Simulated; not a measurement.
# Ru2O4, PBE +U: a self-consistent calculation at fixed positions

Program: an electronic-structure code (development build), plane waves with its own PAW datasets. The cell is a known structure type with other elements put in, at an estimated volume. It was generated, and needn't be a real material.

## Input

Lengths are in Å, energies in eV and positions fractional. Keys for the starting density, mixing and convergence are left out.

```yaml
crystal:
  lattice:
    - [2.37054, 4.74108, 2.37054]
    - [2.37054, 0.0, 2.37054]
    - [-2.37054, 0.0, 2.37054]
  atoms:
    - { symbol: Ru, position: [0.0, 0.0, 0.0] }
    - { symbol: Ru, position: [0.5, 0.0, 0.5] }
    - { symbol: O, position: [0.25, 0.25, 0.0] }
    - { symbol: O, position: [0.75, 0.25, 0.5] }
    - { symbol: O, position: [0.25, 0.75, 0.5] }
    - { symbol: O, position: [0.75, 0.75, 0.0] }
kpoints:
  mp_grid: { grid: [4, 7, 5], shift: [0.0, 0.0, 0.0] }
magnetization:
  spin_polarized: true
scf:
  occupations: { method: fermi_dirac }
hamiltonian:
  pseudopotentials: { kind: paw }
  xc: pbe
  hubbard:
    projectors: all-electron-ortho-atomic
    sites: [{ species: Ru, l: d, u_eff: 1.26 }]
    double_counting: amf
basis:
  ecutwfc: 420
```

## Result

- Free energy: -14022.9140 eV per cell, -2337.1523 eV per atom (its zero depends on the PAW datasets)
- Energy extrapolated to zero smearing: -14022.9136 eV per cell
- Valence electrons: 56
- k-points at the start of the run: 45
- Spin: collinear, with every site's spin moment under 0.01 μB

Electrons near each atom are the smooth valence density's integral over a sphere (radii in Å: Ru 1.40, O 0.95). The spheres may overlap, only waves up to 11 Å⁻¹ are summed, and the values aren't ionic charges.

| Atom | Electrons |
|---|---|
| Ru 1 | 15.74 |
| Ru 2 | 15.74 |
| O 3 | 5.77 |
| O 4 | 5.77 |
| O 5 | 5.77 |
| O 6 | 5.77 |

Long-wave Fourier components of the smooth valence density, as the integral over the cell of the density times exp(-iG·r), in electrons:

| h k l | d, Å | Re | Im |
|---|---|---|---|
| 0 1 0 | 2.737 | 17.5 | 0.00 |
| 1 0 1 | 2.737 | 17.5 | 0.00 |
| 1 0 -1 | 2.737 | 17.5 | 0.00 |
| 2 1 0 | 2.737 | 17.5 | 0.00 |
| 1 1 1 | 2.370 | 0.20 | 0.00 |
| 1 1 -1 | 2.370 | 0.20 | 0.00 |
| 2 0 0 | 2.370 | 0.20 | 0.00 |
| 0 0 2 | 1.676 | 17.3 | 0.00 |
| 1 -1 1 | 1.676 | 17.3 | 0.00 |
| 1 -1 -1 | 1.676 | 17.3 | 0.00 |
| 2 2 0 | 1.676 | 17.3 | 0.00 |
| 3 1 -1 | 1.676 | 17.3 | 0.00 |
| 3 1 1 | 1.676 | 17.3 | 0.00 |
| 2 1 -2 | 1.429 | 5.43 | 0.00 |

This state isn't known to be the ground state.
